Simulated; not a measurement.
# TiC, a composed functional: a self-consistent calculation at fixed positions

Program: an electronic-structure code (development build), plane waves with its own PAW datasets. The cell is a known structure type with other elements put in, then strained and with its atoms displaced. It was generated, and needn't be a real material.

## Input

Lengths are in Å, energies in eV and positions fractional. Keys for the starting density, mixing and convergence are left out.

```yaml
crystal:
  lattice:
    - [2.662733, 0.003653, 0.011745]
    - [0.003653, 2.663198, -0.004664]
    - [0.011745, -0.004664, 2.659243]
  atoms:
    - { symbol: Ti, position: [0.49453, 0.491479, 0.467773], spin: 1.0 }
    - { symbol: C, position: [0.069238, 0.089818, 0.001479], spin: 0.0 }
kpoints:
  mp_grid: { grid: [7, 7, 7], shift: [0, 0, 0] }
magnetization:
  spin_polarized: true
scf:
  occupations: { method: fermi_dirac }
hamiltonian:
  pseudopotentials: { kind: paw }
  xc: { preset: r2scan0, exx: 0.396 }
basis:
  ecutwfc: 500
```

## Result

- Free energy: -2752.6490 eV per cell, -1376.3245 eV per atom (its zero depends on the PAW datasets)
- Energy extrapolated to zero smearing: -2752.6484 eV per cell
- Valence electrons: 16
- k-points at the start of the run: 172
- Spin: collinear
- Total spin moment of the cell: about 0.0 μB

Electrons near each atom are the smooth valence density's integral over a sphere (radii in Å: Ti 1.40, C 1.06). The spheres may overlap, only waves up to 11 Å⁻¹ are summed, and the values aren't ionic charges. The spin moments are the program's own, from other spheres that don't overlap.

| Atom | Electrons | Spin moment, μB |
|---|---|---|
| Ti 1 | 11.64 | -0.29 |
| C 2 | 3.96 | 0.39 |

Long-wave Fourier components of the smooth valence density, as its integral over the cell times exp(-iG·r), in electrons:

| h k l | d, Å | Re | Im |
|---|---|---|---|
| 0 1 0 | 2.663 | -4.75 | -1.59 |
| 1 0 0 | 2.663 | -4.62 | -1.19 |
| 0 0 1 | 2.659 | -4.28 | -1.36 |
| 1 0 1 | 1.890 | 5.19 | 0.57 |
| 1 1 0 | 1.886 | 4.87 | -0.50 |
| 0 1 -1 | 1.885 | 5.22 | -1.22 |
| 1 -1 0 | 1.880 | 5.44 | 0.06 |
| 0 1 1 | 1.878 | 5.04 | 0.53 |
| 1 0 -1 | 1.873 | 5.21 | -1.16 |
| 1 -1 1 | 1.542 | -2.62 | -0.51 |
| 1 1 1 | 1.541 | -2.92 | -1.20 |
| 1 1 -1 | 1.535 | -2.90 | 0.03 |
| 1 -1 -1 | 1.529 | -2.58 | 0.73 |
| 0 2 0 | 1.332 | 2.30 | 0.02 |

This state isn't known to be the ground state.
